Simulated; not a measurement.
# Fe2O2, PBE +U: a self-consistent calculation at fixed positions

Program: an electronic-structure code (development build), plane waves with its own PAW datasets. The cell is a known structure type with other elements put in, at an estimated volume. It was generated, and needn't be a real material.

## Input

Lengths are in Å, energies in eV and positions fractional. Keys for the starting density, mixing and convergence are left out.

```yaml
crystal:
  lattice:
    - [2.19453095, 2.19453095, 0.0]
    - [-2.19453095, 2.19453095, 0.0]
    - [0.0, 0.0, 4.3890619]
  atoms:
    - { symbol: Fe, position: [0.0, 0.0, 0.0], spin: 4.0 }
    - { symbol: Fe, position: [0.5, 0.5, 0.5], spin: 4.0 }
    - { symbol: O, position: [0.0, 0.0, 0.5] }
    - { symbol: O, position: [0.5, 0.5, 0.0] }
kpoints:
  mp_grid: { grid: [6, 6, 4], shift: [0.5, 0.5, 0.0] }
magnetization:
  spin_polarized: true
scf:
  occupations: { method: gaussian, width: 0.0515 }
hamiltonian:
  pseudopotentials: { kind: paw }
  xc: pbe
  hubbard:
    projectors: all-electron-ortho-atomic
    sites: [{ species: Fe, l: d, u_eff: 5.87 }]
basis:
  ecutwfc: 420
```

## Result

- Free energy: -10091.5377 eV per cell, -2522.8844 eV per atom (its zero depends on the PAW datasets)
- Energy extrapolated to zero smearing: -10091.5377 eV per cell
- Valence electrons: 44
- k-points at the start of the run: 72 (the crystal's symmetry wasn't imposed)
- Spin: collinear
- Total spin moment of the cell: about 8.0 μB

Electrons near each atom are the smooth valence density's integral over a sphere (radii in Å: Fe 1.40, O 0.95). The spheres may overlap, only waves up to 11 Å⁻¹ are summed, and the values aren't ionic charges. The spin moments are the program's own, from other spheres that don't overlap.

| Atom | Electrons | Spin moment, μB |
|---|---|---|
| Fe 1 | 15.32 | 3.54 |
| Fe 2 | 15.32 | 3.54 |
| O 3 | 5.70 | 0.15 |
| O 4 | 5.70 | 0.15 |

Long-wave Fourier components of the smooth valence density, as its integral over the cell times exp(-iG·r), in electrons:

| h k l | d, Å | Re | Im |
|---|---|---|---|
| 0 1 1 | 2.534 | 12.5 | 0.00 |
| 0 1 -1 | 2.534 | 12.5 | 0.00 |
| 1 0 1 | 2.534 | 12.4 | 0.00 |
| 1 0 -1 | 2.534 | 12.6 | 0.00 |
| 0 0 2 | 2.195 | 25.1 | 0.00 |
| 1 1 0 | 2.195 | 25.2 | 0.00 |
| 1 -1 0 | 2.195 | 25.2 | 0.00 |
| 1 1 1 | 1.963 | 0.02 | 0.00 |
| 1 1 -1 | 1.963 | 0.27 | 0.00 |
| 1 -1 1 | 1.963 | -0.02 | 0.00 |
| 1 -1 -1 | 1.963 | -0.27 | 0.00 |
| 0 1 2 | 1.792 | -0.17 | 0.00 |
| 0 1 -2 | 1.792 | 0.17 | 0.00 |
| 0 2 0 | 1.552 | 16.5 | 0.00 |

This state isn't known to be the ground state.
